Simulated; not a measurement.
# P2HgNa7, PBE: a self-consistent calculation at fixed positions

Program: an electronic-structure code (development build), plane waves with its own PAW datasets. The system is an isolated atom, molecule or cluster in a periodic box.

## Input

Lengths are in Å, energies in eV and positions fractional. Keys for the starting density, mixing and convergence are left out.

```yaml
crystal:
  lattice:
    - [18.421278, 0.0, 0.0]
    - [0.0, 18.421278, 0.0]
    - [0.0, 0.0, 18.421278]
  atoms:
    - { symbol: P, position: [0.5, 0.5, 0.5] }
    - { symbol: Hg, position: [0.5, 0.500000048, 0.621774738] }
    - { symbol: Na, position: [0.371567935, 0.574150382, 0.532281835] }
    - { symbol: Na, position: [0.5, 0.648300721, 0.457537641] }
    - { symbol: Na, position: [0.371567935, 0.425849614, 0.457537641] }
    - { symbol: Na, position: [0.5, 0.351699275, 0.532281835] }
    - { symbol: Na, position: [0.628432065, 0.425849614, 0.457537641] }
    - { symbol: Na, position: [0.628432065, 0.574150382, 0.532281835] }
    - { symbol: Na, position: [0.24313587, 0.351699275, 0.532281835] }
    - { symbol: P, position: [0.5, 0.500000096, 0.743549476] }
kpoints:
  mp_grid: { grid: [1, 1, 1], shift: [0.0, 0.0, 0.0] }
magnetization:
  spin_polarized: true
scf:
  occupations: { method: gaussian, width: 0.1722 }
hamiltonian:
  pseudopotentials: { kind: paw }
  xc: pbe
basis:
  ecutwfc: 420
```

## Result

- Free energy: -25724.1058 eV per cell, -2572.4106 eV per atom (its zero depends on the PAW datasets)
- Energy extrapolated to zero smearing: -25724.0475 eV per cell
- Valence electrons: 93
- k-points at the start of the run: 1
- Spin: collinear
- Total spin moment of the cell: about 0.9 μB

Electrons near each atom are the smooth valence density's integral over a sphere (radii in Å: P 1.39, Hg 1.40, Na 1.40). The spheres may overlap, only waves up to 11 Å⁻¹ are summed, and the values aren't ionic charges. The spin moments are the program's own, from other spheres that don't overlap.

| Atom | Electrons | Spin moment, μB |
|---|---|---|
| P 1 | 4.66 | 0.02 |
| Hg 2 | 18.94 | 0.03 |
| Na 3 | 8.22 | -0.01 |
| Na 4 | 8.24 | -0.04 |
| Na 5 | 8.27 | 0.00 |
| Na 6 | 8.22 | 0.00 |
| Na 7 | 8.24 | 0.04 |
| Na 8 | 8.23 | 0.00 |
| Na 9 | 8.21 | 0.00 |
| P 10 | 4.30 | 0.33 |

Long-wave Fourier components of the smooth valence density, as its integral over the cell times exp(-iG·r), in electrons:

| h k l | d, Å | Re | Im |
|---|---|---|---|
| 0 0 1 | 18.421 | -79.4 | 18.9 |
| 0 1 0 | 18.421 | -77.3 | -7.15 |
| 1 0 0 | 18.421 | -71.6 | -8.91 |
| 0 1 1 | 13.026 | 65.6 | -11.4 |
| 0 1 -1 | 13.026 | 63.5 | 25.2 |
| 1 0 1 | 13.026 | 60.8 | -8.58 |
| 1 0 -1 | 13.026 | 57.3 | 25.8 |
| 1 1 0 | 13.026 | 54.1 | 4.98 |
| 1 -1 0 | 13.026 | 68.2 | 5.56 |
| 1 1 1 | 10.636 | -44.1 | 11.0 |
| 1 1 -1 | 10.636 | -40.7 | -20.7 |
| 1 -1 1 | 10.636 | -56.5 | 13.2 |
| 1 -1 -1 | 10.636 | -55.7 | -23.9 |
| 0 0 2 | 9.211 | 53.9 | -19.4 |

This state isn't known to be the ground state.
